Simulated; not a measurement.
# CrF12MgMnNb, a composed functional +U: a self-consistent calculation at fixed positions

Program: an electronic-structure code (development build), plane waves with its own PAW datasets. The cell is a stack of two films. It was generated, and needn't be a real material.

## Input

Lengths are in Å, energies in eV and positions fractional. Keys for the starting density, mixing and convergence are left out.

```yaml
crystal:
  lattice:
    - [5.214579, 0.034308, 0.003896]
    - [-2.577577, 4.451445, 0.016771]
    - [0.007584, 0.042079, 10.09796]
  atoms:
    - { symbol: Cr, position: [0.023681, 0.258701, 0.147013], spin: 3.0 }
    - { symbol: F, position: [0.391273, 0.328365, 0.057882] }
    - { symbol: F, position: [0.987175, 0.518031, 0.064789] }
    - { symbol: F, position: [0.733054, 0.919396, 0.06513] }
    - { symbol: F, position: [0.70347, 0.171365, 0.244409] }
    - { symbol: F, position: [0.134184, 0.025568, 0.248356] }
    - { symbol: F, position: [0.30274, 0.598157, 0.250827] }
    - { symbol: Mg, position: [0.344446, 0.937037, 0.377008] }
    - { symbol: Mn, position: [0.900612, 0.021779, 0.646962], spin: 4.5 }
    - { symbol: Nb, position: [0.208774, 0.632132, 0.878119], spin: 1.0 }
    - { symbol: F, position: [0.824155, 0.664102, 0.483999] }
    - { symbol: F, position: [0.227434, 0.251571, 0.504867] }
    - { symbol: F, position: [0.621991, 0.080433, 0.5282] }
    - { symbol: F, position: [0.906941, 0.335559, 0.759065] }
    - { symbol: F, position: [0.571873, 0.753753, 0.773951] }
    - { symbol: F, position: [0.198683, 0.936842, 0.769904] }
kpoints:
  mp_grid: { grid: [4, 4, 2], shift: [0.5, 0.5, 0.0] }
magnetization:
  spin_polarized: true
scf:
  occupations: { method: fermi_dirac }
hamiltonian:
  pseudopotentials: { kind: paw }
  xc: { exchange: { pbe: 0.33, b88: 0.67 }, correlation: lyp }
  hubbard:
    projectors: all-electron-ortho-atomic
    sites:
      - { species: Cr, l: d, u_eff: 6.63 }
      - { species: Mn, l: d, u_eff: 1.27 }
      - { species: Nb, l: d, u_eff: 1.52 }
total_charge: 2
basis:
  ecutwfc: 420
```

## Result

- Free energy: -23501.7935 eV per cell, -1468.8621 eV per atom (its zero depends on the PAW datasets)
- Energy extrapolated to zero smearing: -23501.6772 eV per cell
- Valence electrons: 134
- k-points at the start of the run: 16
- Spin: collinear
- Total spin moment of the cell: about 6.1 μB

Electrons near each atom are the smooth valence density's integral over a sphere (radii in Å: Cr 1.40, F 0.96, Mg 1.40, Mn 1.40, Nb 1.40). The spheres may overlap, only waves up to 11 Å⁻¹ are summed, and the values aren't ionic charges. The spin moments are the program's own, from other spheres that don't overlap.

| Atom | Electrons | Spin moment, μB |
|---|---|---|
| Cr 1 | 15.09 | 1.58 |
| F 2 | 6.59 | -0.05 |
| F 3 | 6.80 | -0.01 |
| F 4 | 6.64 | -0.07 |
| F 5 | 6.69 | -0.07 |
| F 6 | 6.71 | -0.07 |
| F 7 | 6.64 | -0.13 |
| Mg 8 | 9.20 | 0.00 |
| Mn 9 | 13.99 | 3.56 |
| Nb 10 | 11.06 | 0.45 |
| F 11 | 6.42 | -0.46 |
| F 12 | 6.51 | -0.22 |
| F 13 | 6.61 | -0.08 |
| F 14 | 6.70 | 0.03 |
| F 15 | 6.70 | 0.02 |
| F 16 | 6.69 | 0.02 |

Long-wave Fourier components of the smooth valence density, as its integral over the cell times exp(-iG·r), in electrons:

| h k l | d, Å | Re | Im |
|---|---|---|---|
| 0 0 1 | 10.098 | 2.12 | -5.21 |
| 0 0 2 | 5.049 | -11.6 | -16.7 |
| 1 0 0 | 4.530 | 20.0 | -7.60 |
| 1 -1 0 | 4.478 | -5.60 | 23.8 |
| 0 1 0 | 4.468 | 18.1 | -8.34 |
| 1 0 1 | 4.141 | -2.90 | -3.89 |
| 1 0 -1 | 4.125 | 15.4 | -10.8 |
| 0 1 1 | 4.099 | -35.7 | 1.65 |
| 1 -1 -1 | 4.098 | -4.22 | 9.06 |
| 1 -1 1 | 4.089 | -9.06 | 15.1 |
| 0 1 -1 | 4.074 | -6.72 | -2.13 |
| 1 0 2 | 3.381 | 13.2 | -12.1 |
| 0 0 3 | 3.366 | -14.6 | -12.5 |
| 1 0 -2 | 3.363 | -27.7 | 25.9 |

This state isn't known to be the ground state.
